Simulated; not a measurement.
# Ce2Ni4, r2SCAN +U: a self-consistent calculation at fixed positions

Program: an electronic-structure code (development build), plane waves with its own PAW datasets. The cell matches entry 1524647 of the Crystallography Open Database, at 1.032 times its volume per atom.

## Input

Lengths are in Å, energies in eV and positions fractional. Keys for the starting density, mixing and convergence are left out.

```yaml
crystal:
  lattice:
    - [0.0, 3.65074205, 3.65074205]
    - [3.65074205, 0.0, 3.65074205]
    - [3.65074205, 3.65074205, 0.0]
  atoms:
    - { symbol: Ce, position: [0.0, 0.0, 0.0], spin: 1.0 }
    - { symbol: Ce, position: [0.25, 0.25, 0.25], spin: 1.0 }
    - { symbol: Ni, position: [0.625, 0.625, 0.625], spin: 2.0 }
    - { symbol: Ni, position: [0.125, 0.625, 0.625], spin: 2.0 }
    - { symbol: Ni, position: [0.625, 0.625, 0.125], spin: 2.0 }
    - { symbol: Ni, position: [0.625, 0.125, 0.625], spin: 2.0 }
kpoints:
  mp_grid: { grid: [4, 4, 4], shift: [0.0, 0.0, 0.0] }
magnetization:
  spin_polarized: true
scf:
  occupations: { method: fermi_dirac, width: 0.1273 }
hamiltonian:
  pseudopotentials: { kind: paw }
  xc: r2scan
  hubbard:
    projectors: all-electron-ortho-atomic
    sites: [{ species: Ni, l: d, u_eff: 3.25 }]
basis:
  ecutwfc: 500
```

## Result

- Free energy: -36556.1941 eV per cell, -6092.6990 eV per atom (its zero depends on the PAW datasets)
- Energy extrapolated to zero smearing: -36555.9975 eV per cell
- Valence electrons: 96
- k-points at the start of the run: 8
- Spin: collinear
- Total spin moment of the cell: about -1.2 μB

Electrons near each atom are the smooth valence density's integral over a sphere (radii in Å: Ce 1.40, Ni 1.38). The spheres may overlap, only waves up to 11 Å⁻¹ are summed, and the values aren't ionic charges. The spin moments are the program's own, from other spheres that don't overlap.

| Atom | Electrons | Spin moment, μB |
|---|---|---|
| Ce 1 | 9.53 | -1.01 |
| Ce 2 | 9.53 | -1.01 |
| Ni 3 | 17.76 | 0.42 |
| Ni 4 | 17.76 | 0.42 |
| Ni 5 | 17.76 | 0.42 |
| Ni 6 | 17.76 | 0.42 |

Long-wave Fourier components of the smooth valence density, as its integral over the cell times exp(-iG·r), in electrons:

| h k l | d, Å | Re | Im |
|---|---|---|---|
| 0 0 1 | 4.215 | -14.9 | 14.9 |
| 0 1 0 | 4.215 | -14.9 | 14.9 |
| 1 0 0 | 4.215 | -14.9 | 14.9 |
| 1 1 1 | 4.215 | -14.9 | -14.9 |
| 0 1 -1 | 2.582 | 6.71 | 0.00 |
| 1 0 -1 | 2.582 | 6.71 | 0.00 |
| 1 1 2 | 2.582 | 6.71 | 0.00 |
| 1 2 1 | 2.582 | 6.71 | 0.00 |
| 1 -1 0 | 2.582 | 6.71 | 0.00 |
| 2 1 1 | 2.582 | 6.71 | 0.00 |
| 0 1 2 | 2.201 | 18.2 | 18.2 |
| 0 2 1 | 2.201 | 18.2 | 18.2 |
| 1 0 2 | 2.201 | 18.2 | 18.2 |
| 1 1 -1 | 2.201 | 18.2 | -18.2 |

This state isn't known to be the ground state. An open f shell has many self-consistent states, and a run often ends in a higher one.
